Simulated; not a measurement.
# Cu4Se8Sm4, r2SCAN +U: a self-consistent calculation at fixed positions

Program: an electronic-structure code (development build), plane waves with its own PAW datasets. The cell is a known structure type with other elements put in, at an estimated volume. It was generated, and needn't be a real material.

## Input

Lengths are in Å, energies in eV and positions fractional. Keys for the starting density, mixing and convergence are left out.

```yaml
crystal:
  lattice:
    - [6.63787923, 0.0, 0.0]
    - [0.0, 7.29024252, 0.0]
    - [-1.01626497, 0.0, 6.87960623]
  atoms:
    - { symbol: Cu, position: [0.41213, 0.15632, 0.43792] }
    - { symbol: Cu, position: [0.58787, 0.65632, 0.06208] }
    - { symbol: Cu, position: [0.58787, 0.84368, 0.56208] }
    - { symbol: Cu, position: [0.41213, 0.34368, 0.93792] }
    - { symbol: Se, position: [0.41032, 0.6154, 0.7179] }
    - { symbol: Se, position: [0.58968, 0.1154, 0.7821] }
    - { symbol: Se, position: [0.58968, 0.3846, 0.2821] }
    - { symbol: Se, position: [0.41032, 0.8846, 0.2179] }
    - { symbol: Se, position: [0.078, 0.22796, 0.5] }
    - { symbol: Se, position: [0.922, 0.72796, 0.0] }
    - { symbol: Se, position: [0.922, 0.77204, 0.5] }
    - { symbol: Se, position: [0.078, 0.27204, 0.0] }
    - { symbol: Sm, position: [0.80692, 0.05128, 0.19726] }
    - { symbol: Sm, position: [0.19308, 0.55128, 0.30274] }
    - { symbol: Sm, position: [0.19308, 0.94872, 0.80274] }
    - { symbol: Sm, position: [0.80692, 0.44872, 0.69726] }
kpoints:
  mp_grid: { grid: [3, 3, 3], shift: [0.5, 0.5, 0.5] }
magnetization:
  spin_polarized: false
scf:
  occupations: { method: fermi_dirac }
hamiltonian:
  pseudopotentials: { kind: paw }
  xc: r2scan
  hubbard:
    projectors: all-electron-ortho-atomic
    sites:
      - { species: Cu, l: d, u_eff: 1.69 }
      - { species: Sm, l: f, u_eff: 6.15 }
basis:
  ecutwfc: 500
```

## Result

- Free energy: -103377.1434 eV per cell, -6461.0715 eV per atom (its zero depends on the PAW datasets)
- Energy extrapolated to zero smearing: -103376.9540 eV per cell
- Valence electrons: 268
- k-points at the start of the run: 10
- Spin: not polarised

Electrons near each atom are the smooth valence density's integral over a sphere (radii in Å: Cu 1.40, Se 1.40, Sm 1.40). The spheres may overlap, only waves up to 11 Å⁻¹ are summed, and the values aren't ionic charges.

| Atom | Electrons |
|---|---|
| Cu 1 | 18.67 |
| Cu 2 | 18.67 |
| Cu 3 | 18.67 |
| Cu 4 | 18.67 |
| Se 5 | 15.23 |
| Se 6 | 15.23 |
| Se 7 | 15.23 |
| Se 8 | 15.23 |
| Se 9 | 15.23 |
| Se 10 | 15.23 |
| Se 11 | 15.23 |
| Se 12 | 15.23 |
| Sm 13 | 13.76 |
| Sm 14 | 13.76 |
| Sm 15 | 13.76 |
| Sm 16 | 13.76 |

Eigenvalues of the Hubbard occupation matrices (for one spin):

- Cu 1 3d: 0.96 0.97 0.98 0.99 0.99
- Cu 2 3d: 0.96 0.97 0.98 0.99 0.99
- Cu 3 3d: 0.96 0.97 0.98 0.99 0.99
- Cu 4 3d: 0.96 0.97 0.98 0.99 0.99
- Sm 13 4f: 0.00 0.00 0.01 0.01 0.85 0.99 0.99
- Sm 14 4f: 0.00 0.00 0.01 0.01 0.85 0.99 0.99
- Sm 15 4f: 0.00 0.00 0.01 0.01 0.85 0.99 0.99
- Sm 16 4f: 0.00 0.00 0.01 0.01 0.85 0.99 0.99

Long-wave Fourier components of the smooth valence density, as its integral over the cell times exp(-iG·r), in electrons:

| h k l | d, Å | Re | Im |
|---|---|---|---|
| 1 0 0 | 6.567 | -39.3 | 0.00 |
| 0 1 1 | 5.003 | -19.1 | 0.00 |
| 0 1 -1 | 5.003 | -19.1 | 0.00 |
| 1 1 0 | 4.879 | -21.4 | 0.00 |
| 1 -1 0 | 4.879 | 21.4 | 0.00 |
| 1 1 -1 | 4.201 | 10.3 | 0.00 |
| 1 -1 -1 | 4.201 | 10.3 | 0.00 |
| 1 1 1 | 3.790 | 28.9 | 0.00 |
| 1 -1 1 | 3.790 | 28.9 | 0.00 |
| 0 2 0 | 3.645 | -32.5 | 0.00 |
| 0 0 2 | 3.440 | 16.7 | 0.00 |
| 2 0 0 | 3.283 | 44.2 | 0.00 |
| 1 0 -2 | 3.248 | -4.78 | 0.00 |
| 0 2 1 | 3.221 | 2.15 | 0.00 |

This state isn't known to be the ground state.
